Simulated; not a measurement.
# Eu4S8Si2, a composed functional: a self-consistent calculation at fixed positions

Program: an electronic-structure code (development build), plane waves with its own PAW datasets. The cell is strained, with displaced atoms. It was generated, and needn't be a real material.

## Input

Lengths are in Å, energies in eV and positions fractional. Keys for the starting density, mixing and convergence are left out.

```yaml
crystal:
  lattice:
    - [6.651659, 0.000977, -0.00932]
    - [0.000989, 6.760316, -0.009239]
    - [-2.664272, -0.011313, 7.995135]
  atoms:
    - { symbol: Eu, position: [0.792539, 0.243382, 0.465171] }
    - { symbol: Eu, position: [0.231052, 0.746062, 0.545144] }
    - { symbol: S, position: [0.990956, 0.985632, 0.225734] }
    - { symbol: S, position: [0.985182, 0.491798, 0.750814] }
    - { symbol: S, position: [0.989416, 0.998931, 0.768172] }
    - { symbol: S, position: [9.6e-05, 0.502661, 0.238047] }
    - { symbol: S, position: [0.407661, 0.258944, 0.141959] }
    - { symbol: S, position: [0.568819, 0.751731, 0.863939] }
    - { symbol: Eu, position: [0.742199, 0.240017, 0.929587] }
    - { symbol: Eu, position: [0.261798, 0.739994, 0.078867] }
    - { symbol: S, position: [0.375779, 0.258988, 0.562188] }
    - { symbol: S, position: [0.611741, 0.751903, 0.427381] }
    - { symbol: Si, position: [0.212821, 0.240498, 0.286507] }
    - { symbol: Si, position: [0.760351, 0.748154, 0.704632] }
kpoints:
  mp_grid: { grid: [3, 3, 3], shift: [0.5, 0.5, 0.5] }
magnetization:
  spin_polarized: false
scf:
  occupations: { method: gaussian, width: 0.1789 }
  lower_state_search: standard
hamiltonian:
  pseudopotentials: { kind: paw }
  xc: { exchange: r2scan, correlation: pbe }
basis:
  ecutwfc: 500
```

## Result

- Free energy: -43634.7954 eV per cell, -3116.7711 eV per atom (its zero depends on the PAW datasets)
- Energy extrapolated to zero smearing: -43634.5926 eV per cell
- Valence electrons: 124
- k-points at the start of the run: 14
- Spin: not polarised

Electrons near each atom are the smooth valence density's integral over a sphere (radii in Å: Eu 1.40, S 1.32, Si 1.40). The spheres may overlap, only waves up to 11 Å⁻¹ are summed, and the values aren't ionic charges.

| Atom | Electrons |
|---|---|
| Eu 1 | 14.68 |
| Eu 2 | 14.68 |
| S 3 | 5.43 |
| S 4 | 5.42 |
| S 5 | 5.44 |
| S 6 | 5.43 |
| S 7 | 5.50 |
| S 8 | 5.45 |
| Eu 9 | 14.69 |
| Eu 10 | 14.68 |
| S 11 | 5.36 |
| S 12 | 5.38 |
| Si 13 | 3.90 |
| Si 14 | 3.76 |

Long-wave Fourier components of the smooth valence density, as its integral over the cell times exp(-iG·r), in electrons:

| h k l | d, Å | Re | Im |
|---|---|---|---|
| 0 0 1 | 7.991 | -5.11 | -0.23 |
| 0 1 0 | 6.760 | -0.13 | 0.36 |
| 1 0 0 | 6.308 | 8.58 | -0.18 |
| 1 0 -1 | 5.955 | 8.49 | 0.85 |
| 0 1 -1 | 5.168 | 2.61 | -0.48 |
| 0 1 1 | 5.154 | -1.19 | 0.64 |
| 1 -1 0 | 4.613 | -35.9 | 5.66 |
| 1 1 0 | 4.611 | 36.7 | -0.07 |
| 1 1 -1 | 4.472 | 1.09 | 1.47 |
| 1 -1 -1 | 4.465 | -0.45 | 0.14 |
| 1 0 1 | 4.328 | -13.7 | 0.14 |
| 1 0 -2 | 3.998 | 21.2 | 1.10 |
| 0 0 2 | 3.996 | 20.3 | -2.73 |
| 1 -1 1 | 3.648 | -1.77 | -1.66 |

This state isn't known to be the ground state.
